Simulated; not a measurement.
# O2Na5NiS, a composed functional: a self-consistent calculation at fixed positions

Program: an electronic-structure code (development build), plane waves with its own PAW datasets. The cell is a known structure type with other elements put in, at an estimated volume. It was generated, and needn't be a real material.

## Input

Lengths are in Å, energies in eV and positions fractional. Keys for the starting density, mixing and convergence are left out.

```yaml
crystal:
  lattice:
    - [4.47053456, 0.0, 0.0]
    - [0.0, 4.47053456, 0.0]
    - [0.0, 0.0, 8.04882898]
  atoms:
    - { symbol: O, position: [0.0, 0.0, 0.2198] }
    - { symbol: O, position: [0.0, 0.0, 0.7802] }
    - { symbol: Na, position: [0.5, 0.0, 0.2622] }
    - { symbol: Na, position: [0.0, 0.5, 0.2622] }
    - { symbol: Na, position: [0.5, 0.0, 0.7378] }
    - { symbol: Na, position: [0.0, 0.5, 0.7378] }
    - { symbol: Ni, position: [0.0, 0.0, 0.0] }
    - { symbol: Na, position: [0.0, 0.0, 0.5] }
    - { symbol: S, position: [0.5, 0.5, 0.5] }
kpoints:
  mp_grid: { grid: [4, 4, 3], shift: [0.0, 0.0, 0.0] }
magnetization:
  spin_polarized: false
scf:
  occupations: { method: gaussian, width: 0.0143 }
  lower_state_search: "off"
hamiltonian:
  pseudopotentials: { kind: paw }
  xc:
    exchange: { pbe: { weight: 1.0, kappa: 0.46, mu: 0.2041 } }
    correlation: lyp
basis:
  ecutwfc: 420
```

## Result

- Free energy: -15273.0157 eV per cell, -1697.0017 eV per atom (its zero depends on the PAW datasets)
- Energy extrapolated to zero smearing: -15273.0133 eV per cell
- Valence electrons: 81
- k-points at the start of the run: 12
- Spin: not polarised

Electrons near each atom are the smooth valence density's integral over a sphere (radii in Å: O 0.95, Na 1.40, Ni 1.38, S 1.32). The spheres may overlap, only waves up to 11 Å⁻¹ are summed, and the values aren't ionic charges.

| Atom | Electrons |
|---|---|
| O 1 | 5.68 |
| O 2 | 5.68 |
| Na 3 | 8.46 |
| Na 4 | 8.46 |
| Na 5 | 8.46 |
| Na 6 | 8.46 |
| Ni 7 | 18.27 |
| Na 8 | 8.43 |
| S 9 | 5.27 |

Long-wave Fourier components of the smooth valence density, as its integral over the cell times exp(-iG·r), in electrons:

| h k l | d, Å | Re | Im |
|---|---|---|---|
| 0 0 1 | 8.049 | 2.87 | 0.00 |
| 0 1 0 | 4.471 | 29.8 | 0.00 |
| 1 0 0 | 4.471 | 29.8 | 0.00 |
| 0 0 2 | 4.024 | -12.4 | 0.00 |
| 0 1 1 | 3.908 | 13.6 | 0.00 |
| 0 1 -1 | 3.908 | 13.6 | 0.00 |
| 1 0 1 | 3.908 | 13.6 | 0.00 |
| 1 0 -1 | 3.908 | 13.6 | 0.00 |
| 1 1 0 | 3.161 | 5.72 | 0.00 |
| 1 -1 0 | 3.161 | 5.72 | 0.00 |
| 0 1 2 | 2.991 | 9.00 | 0.00 |
| 0 1 -2 | 2.991 | 9.00 | 0.00 |
| 1 0 2 | 2.991 | 9.00 | 0.00 |
| 1 0 -2 | 2.991 | 9.00 | 0.00 |

This state isn't known to be the ground state.
